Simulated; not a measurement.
# Ca2H2Br2, PBE: a self-consistent calculation at fixed positions

Program: an electronic-structure code (development build), plane waves with its own PAW datasets. The cell is strained, with displaced atoms. It was generated, and needn't be a real material.

## Input

Lengths are in Å, energies in eV and positions fractional. Keys for the starting density, mixing and convergence are left out.

```yaml
crystal:
  lattice:
    - [3.926765, 0.047296, -0.041486]
    - [0.047296, 4.014061, -0.009073]
    - [-0.085069, -0.018604, 8.208973]
  atoms:
    - { symbol: Ca, position: [0.959778, 0.548797, 0.146261] }
    - { symbol: Ca, position: [0.515352, 0.045064, 0.884611] }
    - { symbol: H, position: [0.973736, 0.983151, 0.994004] }
    - { symbol: H, position: [0.579811, 0.461559, 0.998277] }
    - { symbol: Br, position: [0.011252, 0.51573, 0.660698] }
    - { symbol: Br, position: [0.520408, 0.007579, 0.359875] }
kpoints:
  mp_grid: { grid: [5, 5, 3], shift: [0.5, 0.5, 0.5] }
magnetization:
  spin_polarized: false
scf:
  occupations: { method: fermi_dirac }
  lower_state_search: "off"
hamiltonian:
  pseudopotentials: { kind: paw }
  xc: pbe
basis:
  ecutwfc: 420
```

## Result

- Free energy: -9238.3776 eV per cell, -1539.7296 eV per atom (its zero depends on the PAW datasets)
- Energy extrapolated to zero smearing: -9238.3776 eV per cell
- Valence electrons: 36
- k-points at the start of the run: 38
- Spin: not polarised

Electrons near each atom are the smooth valence density's integral over a sphere (radii in Å: Ca 1.40, H 0.66, Br 1.40). The spheres may overlap, only waves up to 11 Å⁻¹ are summed, and the values aren't ionic charges.

| Atom | Electrons |
|---|---|
| Ca 1 | 8.43 |
| Ca 2 | 8.47 |
| H 3 | 0.70 |
| H 4 | 0.72 |
| Br 5 | 6.03 |
| Br 6 | 6.03 |

Long-wave Fourier components of the smooth valence density, as its integral over the cell times exp(-iG·r), in electrons:

| h k l | d, Å | Re | Im |
|---|---|---|---|
| 0 0 1 | 8.208 | 6.69 | -0.61 |
| 0 0 2 | 4.104 | -1.92 | 0.64 |
| 0 1 0 | 4.013 | 0.07 | 0.26 |
| 1 0 0 | 3.925 | -0.05 | 3.22 |
| 0 1 -1 | 3.611 | -1.74 | -3.02 |
| 0 1 1 | 3.599 | 2.77 | 2.28 |
| 1 0 -1 | 3.570 | -2.02 | 4.76 |
| 1 0 1 | 3.513 | 0.92 | -1.04 |
| 0 1 -2 | 2.875 | -0.80 | -15.9 |
| 1 0 -2 | 2.867 | -2.87 | 15.5 |
| 0 1 2 | 2.863 | 6.01 | 14.2 |
| 1 1 0 | 2.840 | -13.7 | 3.15 |
| 1 0 2 | 2.808 | -2.22 | -14.6 |
| 1 -1 0 | 2.773 | -13.0 | -4.12 |

This state isn't known to be the ground state.
